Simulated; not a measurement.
# Ag2P2Eu2, r2SCAN: a self-consistent calculation at fixed positions

Program: an electronic-structure code (development build), plane waves with its own PAW datasets. The cell is strained, with displaced atoms. It was generated, and needn't be a real material.

## Input

Lengths are in Å, energies in eV and positions fractional. Keys for the starting density, mixing and convergence are left out.

```yaml
crystal:
  lattice:
    - [2.194501, 3.773722, -0.022959]
    - [-2.302911, 3.836312, 0.030609]
    - [-0.098202, 0.008097, 8.182737]
  atoms:
    - { symbol: Ag, position: [0.327292, 0.360994, 0.763842] }
    - { symbol: Ag, position: [0.707789, 0.637965, 0.257073] }
    - { symbol: P, position: [0.300625, 0.337347, 0.243944] }
    - { symbol: P, position: [0.69587, 0.638257, 0.766851] }
    - { symbol: Eu, position: [0.954615, 0.083514, 0.009525] }
    - { symbol: Eu, position: [0.980732, 0.002012, 0.495571] }
kpoints:
  mp_grid: { grid: [5, 5, 3], shift: [0.5, 0.0, 0.0] }
magnetization:
  spin_polarized: true
  magnetic_field: -233.63
scf:
  occupations: { method: fermi_dirac }
hamiltonian:
  pseudopotentials: { kind: paw }
  xc: r2scan
basis:
  ecutwfc: 500
```

## Result

- Free energy: -34291.5406 eV per cell, -5715.2568 eV per atom (its zero depends on the PAW datasets)
- Energy extrapolated to zero smearing: -34291.5016 eV per cell
- Valence electrons: 82
- k-points at the start of the run: 38
- Spin: collinear
- Total spin moment of the cell: about -14.0 μB

Electrons near each atom are the smooth valence density's integral over a sphere (radii in Å: Ag 1.40, P 1.39, Eu 1.40). The spheres may overlap, only waves up to 11 Å⁻¹ are summed, and the values aren't ionic charges. The spin moments are the program's own, from other spheres that don't overlap.

| Atom | Electrons | Spin moment, μB |
|---|---|---|
| Ag 1 | 18.23 | 0.01 |
| Ag 2 | 18.28 | 0.01 |
| P 3 | 4.63 | 0.05 |
| P 4 | 4.56 | 0.06 |
| Eu 5 | 14.82 | -6.78 |
| Eu 6 | 14.77 | -6.87 |

Long-wave Fourier components of the smooth valence density, as its integral over the cell times exp(-iG·r), in electrons:

| h k l | d, Å | Re | Im |
|---|---|---|---|
| 0 0 1 | 8.181 | 1.39 | -1.41 |
| 0 0 2 | 4.090 | -11.6 | 3.58 |
| 0 1 0 | 3.919 | -0.39 | -6.45 |
| 1 0 0 | 3.823 | 10.3 | 5.87 |
| 1 1 0 | 3.804 | 5.85 | -0.30 |
| 0 1 1 | 3.564 | 14.9 | -7.85 |
| 0 1 -1 | 3.505 | -19.1 | -5.58 |
| 1 0 -1 | 3.490 | -22.2 | 4.08 |
| 1 1 1 | 3.451 | -20.9 | -0.27 |
| 1 1 -1 | 3.447 | 19.8 | -4.31 |
| 1 0 1 | 3.438 | 20.3 | -3.56 |
| 0 1 2 | 2.861 | 34.6 | -7.29 |
| 1 0 -2 | 2.821 | 27.0 | 4.51 |
| 0 1 -2 | 2.800 | 34.1 | -1.90 |

This state isn't known to be the ground state.
